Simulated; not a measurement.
# Eu2Cl6, BLYP: a self-consistent calculation at fixed positions

Program: an electronic-structure code (development build), plane waves with its own PAW datasets. The cell is a known structure type with other elements put in, at an estimated volume. It was generated, and needn't be a real material.

## Input

Lengths are in Å, energies in eV and positions fractional. Keys for the starting density, mixing and convergence are left out.

```yaml
crystal:
  lattice:
    - [3.73643752, 6.47169901, 0.0]
    - [-3.73643752, 6.47169901, 0.0]
    - [0.0, 0.0, 4.24094265]
  atoms:
    - { symbol: Eu, position: [0.3333, 0.3334, 0.25] }
    - { symbol: Eu, position: [0.6666, 0.6667, 0.75] }
    - { symbol: Cl, position: [0.3882, 0.9136, 0.25] }
    - { symbol: Cl, position: [0.0864, 0.3018, 0.75] }
    - { symbol: Cl, position: [0.6982, 0.3882, 0.25] }
    - { symbol: Cl, position: [0.6118, 0.0864, 0.75] }
    - { symbol: Cl, position: [0.9136, 0.6982, 0.25] }
    - { symbol: Cl, position: [0.3018, 0.6118, 0.75] }
kpoints:
  mp_grid: { grid: [3, 3, 4], shift: [0.0, 0.0, 0.5] }
magnetization:
  spin_polarized: false
scf:
  occupations: { method: fermi_dirac }
  lower_state_search: "off"
hamiltonian:
  pseudopotentials: { kind: paw }
  xc: blyp
basis:
  ecutwfc: 420
```

## Result

- Free energy: -24086.7684 eV per cell, -3010.8460 eV per atom (its zero depends on the PAW datasets)
- Energy extrapolated to zero smearing: -24086.2997 eV per cell
- Valence electrons: 76
- k-points at the start of the run: 10
- Spin: not polarised

Electrons near each atom are the smooth valence density's integral over a sphere (radii in Å: Eu 1.40, Cl 1.28). The spheres may overlap, only waves up to 11 Å⁻¹ are summed, and the values aren't ionic charges.

| Atom | Electrons |
|---|---|
| Eu 1 | 14.53 |
| Eu 2 | 14.53 |
| Cl 3 | 6.23 |
| Cl 4 | 6.23 |
| Cl 5 | 6.23 |
| Cl 6 | 6.23 |
| Cl 7 | 6.23 |
| Cl 8 | 6.23 |

Long-wave Fourier components of the smooth valence density, as its integral over the cell times exp(-iG·r), in electrons:

| h k l | d, Å | Re | Im |
|---|---|---|---|
| 0 1 0 | 6.472 | -17.1 | 0.00 |
| 1 0 0 | 6.472 | -17.1 | 0.00 |
| 1 1 0 | 6.472 | -17.1 | 0.00 |
| 1 -1 0 | 3.736 | 12.3 | 0.01 |
| 1 2 0 | 3.736 | 12.3 | -0.01 |
| 2 1 0 | 3.736 | 12.3 | 0.01 |
| 0 1 1 | 3.547 | -11.7 | 0.01 |
| 0 1 -1 | 3.547 | 11.7 | -0.01 |
| 1 0 1 | 3.547 | -11.7 | -0.01 |
| 1 0 -1 | 3.547 | 11.7 | 0.01 |
| 1 1 1 | 3.547 | 11.7 | 0.00 |
| 1 1 -1 | 3.547 | -11.7 | 0.00 |
| 0 2 0 | 3.236 | -11.3 | 0.01 |
| 2 0 0 | 3.236 | -11.3 | -0.01 |

A later search on this cell and these settings reached a state 1.3 meV per atom lower, so the state above isn't the ground state.
